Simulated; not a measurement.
# B4Mo2, r2SCAN: a self-consistent calculation at fixed positions

Program: an electronic-structure code (development build), plane waves with its own PAW datasets. The cell is strained, with displaced atoms. It was generated, and needn't be a real material.

## Input

Lengths are in Å, energies in eV and positions fractional. Keys for the starting density, mixing and convergence are left out.

```yaml
crystal:
  lattice:
    - [4.396343, 2.543749, -0.013581]
    - [-1.472901, 2.556659, -0.004716]
    - [-0.00468, -0.008452, 3.106148]
  atoms:
    - { symbol: B, position: [0.164351, 0.502664, 0.510245] }
    - { symbol: B, position: [0.668364, 0.010856, 0.502923] }
    - { symbol: B, position: [0.337972, 0.01034, 0.495928] }
    - { symbol: B, position: [0.829865, 0.508959, 0.504627] }
    - { symbol: Mo, position: [0.996661, 0.004924, 0.997907] }
    - { symbol: Mo, position: [0.496643, 0.496508, 0.000751] }
kpoints:
  mp_grid: { grid: [4, 6, 6], shift: [0.5, 0.5, 0.5] }
magnetization:
  spin_polarized: false
scf:
  occupations: { method: fermi_dirac }
  lower_state_search: "off"
hamiltonian:
  pseudopotentials: { kind: paw }
  xc: r2scan
basis:
  ecutwfc: 500
```

## Result

- Free energy: -10562.2490 eV per cell, -1760.3748 eV per atom (its zero depends on the PAW datasets)
- Energy extrapolated to zero smearing: -10562.1996 eV per cell
- Valence electrons: 40
- k-points at the start of the run: 72
- Spin: not polarised

Electrons near each atom are the smooth valence density's integral over a sphere (radii in Å: B 1.15, Mo 1.40). The spheres may overlap, only waves up to 11 Å⁻¹ are summed, and the values aren't ionic charges.

| Atom | Electrons |
|---|---|
| B 1 | 3.83 |
| B 2 | 3.90 |
| B 3 | 3.85 |
| B 4 | 3.88 |
| Mo 5 | 13.47 |
| Mo 6 | 13.49 |

Long-wave Fourier components of the smooth valence density, as the integral over the cell of the density times exp(-iG·r), in electrons:

| h k l | d, Å | Re | Im |
|---|---|---|---|
| 1 0 0 | 5.079 | -0.05 | 0.09 |
| 0 0 1 | 3.106 | 10.1 | 0.21 |
| 0 1 0 | 2.951 | 0.00 | -0.51 |
| 1 0 -1 | 2.656 | 0.04 | -0.25 |
| 1 0 1 | 2.644 | 0.02 | 0.13 |
| 1 1 0 | 2.553 | 10.5 | 0.35 |
| 1 -1 0 | 2.549 | 10.6 | 0.21 |
| 2 0 0 | 2.540 | 10.5 | 0.55 |
| 0 1 -1 | 2.143 | -0.01 | -0.22 |
| 0 1 1 | 2.136 | -0.01 | -0.19 |
| 1 1 -1 | 1.978 | 9.64 | 0.06 |
| 2 0 -1 | 1.971 | 9.45 | 0.34 |
| 1 -1 1 | 1.971 | 9.43 | 0.28 |
| 1 -1 -1 | 1.970 | 9.52 | 0.26 |

This state isn't known to be the ground state.
